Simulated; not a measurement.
# Ba2Zn2S2O2, r2SCAN: a self-consistent calculation at fixed positions

Program: an electronic-structure code (development build), plane waves with its own PAW datasets. The cell is disordered. It was generated, and needn't be a real material.

## Input

Lengths are in Å, energies in eV and positions fractional. Keys for the starting density, mixing and convergence are left out.

```yaml
crystal:
  lattice:
    - [6.322974, -0.456253, 1.372145]
    - [0.543608, 4.996424, 0.373093]
    - [0.458426, -0.502516, 5.040741]
  atoms:
    - { symbol: Ba, position: [0.159509, 0.273363, 0.195183] }
    - { symbol: Ba, position: [0.728872, 0.374725, 0.847562] }
    - { symbol: Zn, position: [0.173703, 0.617837, 0.697913] }
    - { symbol: Zn, position: [0.427777, 0.775665, 0.262964] }
    - { symbol: S, position: [0.482626, 0.962892, 0.670138] }
    - { symbol: S, position: [0.808443, 0.702442, 0.350504] }
    - { symbol: O, position: [0.909378, 0.936956, 0.018046] }
    - { symbol: O, position: [0.876943, 0.863025, 0.684815] }
kpoints:
  mp_grid: { grid: [3, 4, 4], shift: [0.0, 0.5, 0.0] }
magnetization:
  spin_polarized: false
scf:
  occupations: { method: fermi_dirac }
  lower_state_search: "off"
hamiltonian:
  pseudopotentials: { kind: paw }
  xc: r2scan
basis:
  ecutwfc: 500
```

## Result

- Free energy: -21526.7357 eV per cell, -2690.8420 eV per atom (its zero depends on the PAW datasets)
- Energy extrapolated to zero smearing: -21526.6609 eV per cell
- Valence electrons: 68
- k-points at the start of the run: 24
- Spin: not polarised

Electrons near each atom are the smooth valence density's integral over a sphere (radii in Å: Ba 1.40, Zn 1.40, S 1.32, O 0.95). The spheres may overlap, only waves up to 11 Å⁻¹ are summed, and the values aren't ionic charges.

| Atom | Electrons |
|---|---|
| Ba 1 | 7.46 |
| Ba 2 | 7.45 |
| Zn 3 | 11.22 |
| Zn 4 | 11.30 |
| S 5 | 5.33 |
| S 6 | 5.34 |
| O 7 | 5.50 |
| O 8 | 5.51 |

Long-wave Fourier components of the smooth valence density, as the integral over the cell of the density times exp(-iG·r), in electrons:

| h k l | d, Å | Re | Im |
|---|---|---|---|
| 1 0 0 | 6.168 | 3.84 | -2.37 |
| 0 1 0 | 5.031 | 0.09 | 17.7 |
| 0 0 1 | 4.843 | 0.10 | 3.52 |
| 1 0 1 | 4.542 | -0.99 | 12.0 |
| 1 1 0 | 4.015 | -0.16 | 3.02 |
| 1 -1 0 | 3.791 | -4.58 | 9.07 |
| 0 1 -1 | 3.546 | 1.85 | -4.10 |
| 0 1 1 | 3.434 | 2.82 | -11.2 |
| 1 1 1 | 3.393 | -13.4 | 3.09 |
| 1 -1 1 | 3.350 | 13.7 | -9.20 |
| 1 0 -1 | 3.345 | 6.31 | -4.55 |
| 2 0 0 | 3.084 | -2.03 | 6.47 |
| 2 0 1 | 3.059 | 8.70 | -6.45 |
| 1 1 -1 | 2.857 | 22.4 | -4.94 |

This state isn't known to be the ground state.
